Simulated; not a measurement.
# Ba4Hg2, a composed functional: a self-consistent calculation at fixed positions

Program: an electronic-structure code (development build), plane waves with its own PAW datasets. The cell is strained, with displaced atoms. It was generated, and needn't be a real material.

## Input

Lengths are in Å, energies in eV and positions fractional. Keys for the starting density, mixing and convergence are left out.

```yaml
crystal:
  lattice:
    - [-0.014653, 8.318967, -0.176134]
    - [4.146805, -0.007327, 0.030327]
    - [2.014898, 2.235333, -7.528035]
  atoms:
    - { symbol: Ba, position: [0.215029, 0.371787, 0.282005] }
    - { symbol: Ba, position: [0.710353, 0.356564, 0.226367] }
    - { symbol: Ba, position: [0.300629, 0.646425, 0.777004] }
    - { symbol: Ba, position: [0.816972, 0.480639, 0.753372] }
    - { symbol: Hg, position: [0.014971, 0.993769, 0.993655] }
    - { symbol: Hg, position: [0.488349, 0.02625, 0.992003] }
kpoints:
  mp_grid: { grid: [1, 3, 1], shift: [0, 0, 0] }
magnetization:
  spin_polarized: false
scf:
  occupations: { method: methfessel_paxton, width: 0.0469 }
hamiltonian:
  pseudopotentials: { kind: paw }
  xc:
    exchange: pbe
    correlation: pbe
    exx: { coeff: 0.194, omega: 0.143 }
basis:
  ecutwfc: 420
```

## Result

The hybrid ran on the mesh above. Its free energy and density were then corrected to a 3×5×3 mesh, by adding the change that a PBE run showed between the two meshes.

- Free energy: -51446.6911 eV per cell, -8574.4485 eV per atom (its zero depends on the PAW datasets)
- Valence electrons: 80
- k-points at the start of the run: 2
- Spin: not polarised

Electrons near each atom are the smooth valence density's integral over a sphere (radii in Å: Ba 1.40, Hg 1.40). The spheres may overlap, only waves up to 11 Å⁻¹ are summed, and the values aren't ionic charges.

| Atom | Electrons |
|---|---|
| Ba 1 | 7.35 |
| Ba 2 | 7.36 |
| Ba 3 | 7.39 |
| Ba 4 | 7.38 |
| Hg 5 | 18.66 |
| Hg 6 | 18.66 |

Long-wave Fourier components of the smooth valence density, as its integral over the cell times exp(-iG·r), in electrons:

| h k l | d, Å | Re | Im |
|---|---|---|---|
| 1 0 0 | 7.925 | 0.52 | -3.48 |
| 0 0 1 | 7.494 | 38.1 | 1.83 |
| 1 0 1 | 6.528 | -0.63 | -0.70 |
| 1 0 -1 | 4.768 | -1.07 | -2.16 |
| 2 0 1 | 4.050 | 18.0 | 2.95 |
| 0 1 0 | 4.011 | 15.3 | -6.13 |
| 0 1 1 | 3.982 | 18.9 | -1.30 |
| 2 0 0 | 3.962 | 13.4 | 1.58 |
| 1 0 2 | 3.874 | 4.45 | -2.62 |
| 0 0 2 | 3.747 | 11.1 | 4.88 |
| 1 -1 0 | 3.701 | -4.98 | -5.34 |
| 1 1 1 | 3.681 | 5.51 | 2.45 |
| 1 1 0 | 3.468 | 3.08 | -1.68 |
| 1 -1 -1 | 3.446 | -1.56 | -1.40 |

This state isn't known to be the ground state.
